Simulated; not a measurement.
# Ga2O6, a composed functional: a self-consistent calculation at fixed positions

Program: an electronic-structure code (development build), plane waves with its own PAW datasets. The cell is a known structure type with other elements put in, then strained and with its atoms displaced. It was generated, and needn't be a real material.

## Input

Lengths are in Å, energies in eV and positions fractional. Keys for the starting density, mixing and convergence are left out.

```yaml
crystal:
  lattice:
    - [4.501937, 0.012478, 0.069057]
    - [-2.240163, 4.043927, 0.057469]
    - [-2.187706, 1.435591, 3.971522]
  atoms:
    - { symbol: Ga, position: [0.005305, 0.031112, 0.957559] }
    - { symbol: Ga, position: [0.47577, 0.461026, 0.488916] }
    - { symbol: O, position: [0.138373, 0.627792, 0.262971] }
    - { symbol: O, position: [0.342316, 0.288074, 0.166982] }
    - { symbol: O, position: [0.685794, 0.849464, 0.214373] }
    - { symbol: O, position: [0.900443, 0.350053, 0.804688] }
    - { symbol: O, position: [0.645708, 0.758314, 0.771978] }
    - { symbol: O, position: [0.260056, 0.164743, 0.713133] }
kpoints:
  mp_grid: { grid: [3, 3, 3], shift: [0, 0, 0] }
magnetization:
  spin_polarized: false
scf:
  occupations: { method: fermi_dirac }
hamiltonian:
  pseudopotentials: { kind: paw }
  xc:
    exchange: hjs_pbesol
    correlation: pbesol
    exx: { coeff: 0.281, omega: 0.296 }
basis:
  ecutwfc: 420
```

## Result

The hybrid ran on the mesh above. Its free energy and density were then corrected to a 5×5×5 mesh, by adding the change that a PBEsol run showed between the two meshes.

- Free energy: -10862.0401 eV per cell, -1357.7550 eV per atom (its zero depends on the PAW datasets)
- Valence electrons: 62
- k-points at the start of the run: 14
- Spin: not polarised

Electrons near each atom are the smooth valence density's integral over a sphere (radii in Å: Ga 1.40, O 0.95). The spheres may overlap, only waves up to 11 Å⁻¹ are summed, and the values aren't ionic charges.

| Atom | Electrons |
|---|---|
| Ga 1 | 16.82 |
| Ga 2 | 16.07 |
| O 3 | 5.59 |
| O 4 | 5.66 |
| O 5 | 5.58 |
| O 6 | 5.84 |
| O 7 | 5.55 |
| O 8 | 6.06 |

Long-wave Fourier components of the smooth valence density, as its integral over the cell times exp(-iG·r), in electrons:

| h k l | d, Å | Re | Im |
|---|---|---|---|
| 0 0 1 | 3.971 | 4.11 | 2.44 |
| 1 0 0 | 3.797 | -0.59 | -3.45 |
| 0 1 0 | 3.780 | -1.69 | -4.97 |
| 1 -1 -1 | 3.724 | 0.14 | 0.56 |
| 0 1 1 | 3.421 | 23.5 | 3.68 |
| 1 -1 0 | 3.284 | 23.6 | 5.11 |
| 1 0 -1 | 3.215 | 21.4 | -1.50 |
| 1 0 1 | 2.434 | 11.3 | 6.50 |
| 1 -1 -2 | 2.368 | 14.4 | -1.36 |
| 0 1 -1 | 2.348 | 9.10 | -4.55 |
| 1 1 0 | 2.318 | 3.12 | 0.89 |
| 1 -2 -1 | 2.309 | 5.82 | -2.83 |
| 2 -1 -1 | 2.250 | 7.73 | -1.09 |
| 0 1 2 | 2.095 | -1.62 | -4.18 |

This state isn't known to be the ground state.
